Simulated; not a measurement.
# AuGe3, a composed functional: a self-consistent calculation at fixed positions

Program: an electronic-structure code (development build), plane waves with its own PAW datasets. The cell is a known structure type with other elements put in, then strained and with its atoms displaced. It was generated, and needn't be a real material.

## Input

Lengths are in Å, energies in eV and positions fractional. Keys for the starting density, mixing and convergence are left out.

```yaml
crystal:
  lattice:
    - [4.059307, 0.079816, -0.051886]
    - [0.079816, 4.032386, 0.010276]
    - [-0.051886, 0.010276, 4.108991]
  atoms:
    - { symbol: Au, position: [0.957842, 0.926605, 0.967036] }
    - { symbol: Ge, position: [0.004302, 0.565906, 0.460494] }
    - { symbol: Ge, position: [0.545097, 0.028175, 0.491235] }
    - { symbol: Ge, position: [0.521695, 0.551633, 0.959169] }
kpoints:
  mp_grid: { grid: [3, 3, 3], shift: [0, 0, 0] }
magnetization:
  spin_polarized: false
scf:
  occupations: { method: gaussian, width: 0.1314 }
hamiltonian:
  pseudopotentials: { kind: paw }
  xc:
    exchange: pbe
    correlation: pbe
    exx: [{ coeff: 0.192, omega: 0.807 }, { coeff: 0.082 }]
basis:
  ecutwfc: 420
```

## Result

The hybrid ran on the mesh above. Its free energy and density were then corrected to a 5×5×5 mesh, by adding the change that a PBE run showed between the two meshes.

- Free energy: -26034.7922 eV per cell, -6508.6980 eV per atom (its zero depends on the PAW datasets)
- Valence electrons: 61
- k-points at the start of the run: 14
- Spin: not polarised

Electrons near each atom are the smooth valence density's integral over a sphere (radii in Å: Au 1.40, Ge 1.40). The spheres may overlap, only waves up to 11 Å⁻¹ are summed, and the values aren't ionic charges.

| Atom | Electrons |
|---|---|
| Au 1 | 18.22 |
| Ge 2 | 13.03 |
| Ge 3 | 12.94 |
| Ge 4 | 13.01 |

Long-wave Fourier components of the smooth valence density, as its integral over the cell times exp(-iG·r), in electrons:

| h k l | d, Å | Re | Im |
|---|---|---|---|
| 0 0 1 | 4.108 | 2.94 | 2.44 |
| 1 0 0 | 4.056 | 3.27 | 8.07 |
| 0 1 0 | 4.030 | 3.07 | 12.4 |
| 1 0 -1 | 2.924 | 2.46 | 3.74 |
| 1 1 0 | 2.917 | -0.06 | 11.7 |
| 0 1 1 | 2.885 | -0.59 | 7.24 |
| 0 1 -1 | 2.869 | 1.31 | 4.39 |
| 1 0 1 | 2.850 | 0.65 | -0.18 |
| 1 -1 0 | 2.804 | 2.10 | -2.95 |
| 1 1 -1 | 2.394 | 27.9 | -10.2 |
| 1 1 1 | 2.363 | 29.1 | 0.84 |
| 1 -1 -1 | 2.340 | 32.6 | -4.28 |
| 1 -1 1 | 2.293 | 30.5 | 7.92 |
| 0 0 2 | 2.054 | 27.2 | 11.0 |

This state isn't known to be the ground state.
